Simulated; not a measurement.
# Pt4Ag4Rb4, r2SCAN: a self-consistent calculation at fixed positions

Program: an electronic-structure code (development build), plane waves with its own PAW datasets. The cell is a known structure type with other elements put in, at an estimated volume. It was generated, and needn't be a real material.

## Input

Lengths are in Å, energies in eV and positions fractional. Keys for the starting density, mixing and convergence are left out.

```yaml
crystal:
  lattice:
    - [0.0, 0.0, 6.055288]
    - [5.272241, -5.272241, 3.027644]
    - [5.272241, 5.272241, -3.027644]
  atoms:
    - { symbol: Pt, position: [0.242, 0.7836, 0.7836] }
    - { symbol: Pt, position: [0.9744, 0.7836, 0.2164] }
    - { symbol: Pt, position: [0.242, 0.2164, 0.2164] }
    - { symbol: Pt, position: [0.5416, 0.2164, 0.7836] }
    - { symbol: Ag, position: [0.1048, 0.5, 0.2096] }
    - { symbol: Ag, position: [0.3952, 0.2096, 0.5] }
    - { symbol: Ag, position: [0.3952, 0.5, 0.7904] }
    - { symbol: Ag, position: [0.1048, 0.7904, 0.5] }
    - { symbol: Rb, position: [0.7554, 0.1851, 0.1851] }
    - { symbol: Rb, position: [0.0595, 0.1851, 0.8149] }
    - { symbol: Rb, position: [0.7554, 0.8149, 0.8149] }
    - { symbol: Rb, position: [0.4297, 0.8149, 0.1851] }
kpoints:
  mp_grid: { grid: [4, 3, 3], shift: [0.0, 0.5, 0.5] }
magnetization:
  spin_polarized: false
scf:
  occupations: { method: fermi_dirac }
  lower_state_search: "off"
hamiltonian:
  pseudopotentials: { kind: paw }
  xc: r2scan
basis:
  ecutwfc: 500
```

## Result

- Free energy: -93654.6236 eV per cell, -7804.5520 eV per atom (its zero depends on the PAW datasets)
- Energy extrapolated to zero smearing: -93654.5906 eV per cell
- Valence electrons: 184
- k-points at the start of the run: 14
- Spin: not polarised

Electrons near each atom are the smooth valence density's integral over a sphere (radii in Å: Pt 1.40, Ag 1.40, Rb 1.40). The spheres may overlap, only waves up to 11 Å⁻¹ are summed, and the values aren't ionic charges.

| Atom | Electrons |
|---|---|
| Pt 1 | 17.84 |
| Pt 2 | 17.84 |
| Pt 3 | 17.84 |
| Pt 4 | 17.84 |
| Ag 5 | 19.13 |
| Ag 6 | 19.13 |
| Ag 7 | 19.13 |
| Ag 8 | 19.13 |
| Rb 9 | 7.56 |
| Rb 10 | 7.56 |
| Rb 11 | 7.56 |
| Rb 12 | 7.56 |

Long-wave Fourier components of the smooth valence density, as its integral over the cell times exp(-iG·r), in electrons:

| h k l | d, Å | Re | Im |
|---|---|---|---|
| 0 0 1 | 7.456 | -0.29 | 0.00 |
| 0 1 0 | 7.456 | -0.29 | 0.00 |
| 0 1 1 | 5.272 | -9.78 | 0.00 |
| 0 1 -1 | 5.272 | -9.78 | 0.00 |
| 1 0 0 | 5.251 | 2.47 | -56.4 |
| 1 0 -1 | 5.251 | 2.47 | 56.4 |
| 1 1 0 | 5.251 | 2.47 | 56.4 |
| 1 1 -1 | 5.251 | 2.47 | -56.4 |
| 0 0 2 | 3.728 | -58.3 | 0.00 |
| 0 2 0 | 3.728 | -58.3 | 0.00 |
| 1 0 1 | 3.720 | -1.02 | -26.5 |
| 1 0 -2 | 3.720 | -1.02 | 26.5 |
| 1 1 1 | 3.720 | -1.02 | 26.5 |
| 1 1 -2 | 3.720 | -1.02 | -26.5 |

This state isn't known to be the ground state.
